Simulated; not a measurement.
# Fe2Si4La4, a composed functional +U: a self-consistent calculation at fixed positions

Program: an electronic-structure code (development build), plane waves with its own PAW datasets. The cell is a known structure type with other elements put in, then strained and with its atoms displaced. It was generated, and needn't be a real material.

## Input

Lengths are in Å, energies in eV and positions fractional. Keys for the starting density, mixing and convergence are left out.

```yaml
crystal:
  lattice:
    - [-0.047317, 4.240752, 0.111785]
    - [5.534878, -2.18011, -0.034415]
    - [-0.569439, 1.890532, -9.265717]
  atoms:
    - { symbol: Fe, position: [0.277459, 0.908122, 0.366449] }
    - { symbol: Fe, position: [0.752038, 0.088285, 0.625662] }
    - { symbol: Si, position: [0.401908, 0.270968, 0.561747] }
    - { symbol: Si, position: [0.668488, 0.740011, 0.429186] }
    - { symbol: Si, position: [0.497372, 0.898752, 0.871869] }
    - { symbol: Si, position: [0.498571, 0.104823, 0.136201] }
    - { symbol: La, position: [0.02308, 0.642986, 0.668596] }
    - { symbol: La, position: [0.977318, 0.332573, 0.329071] }
    - { symbol: La, position: [0.203037, 0.26491, 0.896756] }
    - { symbol: La, position: [0.789982, 0.710123, 0.094769] }
kpoints:
  mp_grid: { grid: [5, 4, 2], shift: [0.0, 0.0, 0.0] }
magnetization:
  spin_polarized: false
scf:
  occupations: { method: fermi_dirac }
  lower_state_search: "off"
hamiltonian:
  pseudopotentials: { kind: paw }
  xc: { exchange: { rpw86: 0.62, rpbe: 0.38 }, correlation: vwn5 }
  hubbard:
    projectors: all-electron-ortho-atomic
    sites: [{ species: Fe, l: d, u_eff: 6.81 }]
basis:
  ecutwfc: 420
```

## Result

- Free energy: -37096.6706 eV per cell, -3709.6671 eV per atom (its zero depends on the PAW datasets)
- Energy extrapolated to zero smearing: -37096.5616 eV per cell
- Valence electrons: 92
- k-points at the start of the run: 22
- Spin: not polarised

Electrons near each atom are the smooth valence density's integral over a sphere (radii in Å: Fe 1.40, Si 1.40, La 1.40). The spheres may overlap, only waves up to 11 Å⁻¹ are summed, and the values aren't ionic charges.

| Atom | Electrons |
|---|---|
| Fe 1 | 15.79 |
| Fe 2 | 15.75 |
| Si 3 | 3.53 |
| Si 4 | 3.50 |
| Si 5 | 3.47 |
| Si 6 | 3.49 |
| La 7 | 8.33 |
| La 8 | 8.36 |
| La 9 | 8.36 |
| La 10 | 8.33 |

Eigenvalues of the Hubbard occupation matrices (for one spin):

- Fe 1 3d: 0.05 0.74 0.87 0.91 0.93
- Fe 2 3d: 0.05 0.72 0.89 0.91 0.93

Long-wave Fourier components of the smooth valence density, as its integral over the cell times exp(-iG·r), in electrons:

| h k l | d, Å | Re | Im |
|---|---|---|---|
| 0 0 1 | 9.310 | -16.5 | -0.49 |
| 0 1 0 | 5.499 | 17.0 | -0.66 |
| 0 1 -1 | 4.872 | -19.4 | 1.01 |
| 0 0 2 | 4.655 | -1.76 | 0.27 |
| 0 1 1 | 4.609 | -2.51 | -0.11 |
| 1 -1 0 | 3.919 | -13.1 | 0.97 |
| 1 0 0 | 3.892 | 5.96 | 0.80 |
| 1 -1 1 | 3.878 | 6.64 | -0.23 |
| 1 0 1 | 3.783 | -11.6 | 0.94 |
| 0 1 -2 | 3.669 | 1.79 | -1.17 |
| 0 1 2 | 3.447 | -0.80 | 1.30 |
| 1 0 -1 | 3.425 | 8.56 | -2.58 |
| 1 -1 -1 | 3.394 | 27.6 | -3.05 |
| 1 -1 2 | 3.316 | 15.3 | -1.01 |

This state isn't known to be the ground state.
